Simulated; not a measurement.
# ScGaNi2, r2SCAN: a self-consistent calculation at fixed positions

Program: an electronic-structure code (development build), plane waves with its own PAW datasets. The cell is strained, with displaced atoms. It was generated, and needn't be a real material.

## Input

Lengths are in Å, energies in eV and positions fractional. Keys for the starting density, mixing and convergence are left out.

```yaml
crystal:
  lattice:
    - [-0.075849, 3.071057, 3.060669]
    - [3.089735, -0.025861, 3.010681]
    - [3.082634, 3.013968, -0.01876]
  atoms:
    - { symbol: Sc, position: [0.506017, 0.502605, 0.490576] }
    - { symbol: Ga, position: [0.997816, 0.011198, 0.996137] }
    - { symbol: Ni, position: [0.239106, 0.261997, 0.255868] }
    - { symbol: Ni, position: [0.752031, 0.743583, 0.752924] }
kpoints:
  mp_grid: { grid: [5, 5, 5], shift: [0.0, 0.5, 0.0] }
magnetization:
  spin_polarized: false
scf:
  occupations: { method: fermi_dirac }
  lower_state_search: "off"
hamiltonian:
  pseudopotentials: { kind: paw }
  xc: r2scan
basis:
  ecutwfc: 500
```

## Result

- Free energy: -17623.5697 eV per cell, -4405.8924 eV per atom (its zero depends on the PAW datasets)
- Energy extrapolated to zero smearing: -17623.5311 eV per cell
- Valence electrons: 60
- k-points at the start of the run: 63
- Spin: not polarised

Electrons near each atom are the smooth valence density's integral over a sphere (radii in Å: Sc 1.40, Ga 1.40, Ni 1.38). The spheres may overlap, only waves up to 11 Å⁻¹ are summed, and the values aren't ionic charges.

| Atom | Electrons |
|---|---|
| Sc 1 | 9.71 |
| Ga 2 | 12.15 |
| Ni 3 | 17.64 |
| Ni 4 | 17.65 |

Long-wave Fourier components of the smooth valence density, as the integral over the cell of the density times exp(-iG·r), in electrons:

| h k l | d, Å | Re | Im |
|---|---|---|---|
| 1 0 0 | 3.620 | 3.91 | 0.45 |
| 0 1 0 | 3.542 | 0.98 | -0.55 |
| 0 0 1 | 3.532 | 2.45 | -0.18 |
| 1 1 1 | 3.504 | 3.50 | -0.37 |
| 0 1 1 | 3.123 | -11.9 | 1.11 |
| 1 0 1 | 3.054 | -12.0 | 0.48 |
| 1 1 0 | 3.044 | -12.0 | -1.16 |
| 1 -1 0 | 2.213 | 34.6 | 1.55 |
| 1 0 -1 | 2.204 | 34.5 | 0.74 |
| 2 1 1 | 2.167 | 34.1 | -0.05 |
| 1 2 1 | 2.156 | 33.9 | -1.57 |
| 1 1 2 | 2.155 | 33.9 | -0.78 |
| 0 1 -1 | 2.146 | 33.8 | -0.80 |
| 1 -1 -1 | 1.902 | 0.71 | 0.54 |

This state isn't known to be the ground state. Spin polarisation was switched off, and a magnetic state may lie much lower.
